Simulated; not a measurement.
# Te4AuMo2, a composed functional: a self-consistent calculation at fixed positions

Program: an electronic-structure code (development build), plane waves with its own PAW datasets. The cell is a crystal's, with a point defect. It was generated, and needn't be a real material.

## Input

Lengths are in Å, energies in eV and positions fractional. Keys for the starting density, mixing and convergence are left out.

```yaml
crystal:
  lattice:
    - [-0.006749, 5.857769, 0.008773]
    - [5.861725, -0.006749, 0.124948]
    - [2.800586, 2.916599, -6.086914]
  atoms:
    - { symbol: Te, position: [0.382819, 0.330757, 0.767154] }
    - { symbol: Te, position: [0.628389, 0.135962, 0.262843] }
    - { symbol: Te, position: [0.842076, 0.914405, 0.733472] }
    - { symbol: Te, position: [0.143396, 0.634939, 0.250902] }
    - { symbol: Au, position: [0.064399, 0.026844, 0.006546] }
    - { symbol: Mo, position: [0.751024, 0.238263, 0.478347] }
    - { symbol: Mo, position: [0.541784, 0.4889, 0.994034] }
kpoints:
  mp_grid: { grid: [4, 4, 3], shift: [0.5, 0.5, 0.0] }
magnetization:
  spin_polarized: false
scf:
  occupations: { method: fermi_dirac }
  lower_state_search: "off"
hamiltonian:
  pseudopotentials: { kind: paw }
  xc:
    exchange: { pbe: { weight: 1.0, kappa: 1.283, mu: 0.1707 } }
    correlation: { pbe: { weight: 1.0, beta: 0.0567 } }
basis:
  ecutwfc: 420
```

## Result

- Free energy: -50715.0529 eV per cell, -7245.0076 eV per atom (its zero depends on the PAW datasets)
- Energy extrapolated to zero smearing: -50714.9363 eV per cell
- Valence electrons: 111
- k-points at the start of the run: 24
- Spin: not polarised

Electrons near each atom are the smooth valence density's integral over a sphere (radii in Å: Te 1.40, Au 1.40, Mo 1.40). The spheres may overlap, only waves up to 11 Å⁻¹ are summed, and the values aren't ionic charges.

| Atom | Electrons |
|---|---|
| Te 1 | 14.63 |
| Te 2 | 14.59 |
| Te 3 | 14.33 |
| Te 4 | 14.21 |
| Au 5 | 18.27 |
| Mo 6 | 13.19 |
| Mo 7 | 12.69 |

Long-wave Fourier components of the smooth valence density, as its integral over the cell times exp(-iG·r), in electrons:

| h k l | d, Å | Re | Im |
|---|---|---|---|
| 0 0 1 | 6.150 | 15.7 | -1.96 |
| 0 1 0 | 5.377 | 10.2 | -19.7 |
| 1 0 0 | 5.295 | 0.37 | 9.30 |
| 1 0 1 | 5.282 | 0.76 | -20.1 |
| 0 1 1 | 5.205 | 4.22 | 10.3 |
| 1 -1 0 | 4.147 | 11.7 | -4.37 |
| 1 1 1 | 4.137 | 11.6 | -18.3 |
| 1 1 0 | 3.484 | 29.4 | 33.5 |
| 1 -1 1 | 3.483 | 29.8 | 33.9 |
| 0 1 -1 | 3.427 | -1.02 | 1.89 |
| 1 -1 -1 | 3.395 | 31.4 | -48.0 |
| 1 1 2 | 3.383 | 24.2 | -46.5 |
| 1 0 -1 | 3.364 | 4.05 | -11.6 |
| 1 0 2 | 3.354 | 5.39 | -0.88 |

This state isn't known to be the ground state.
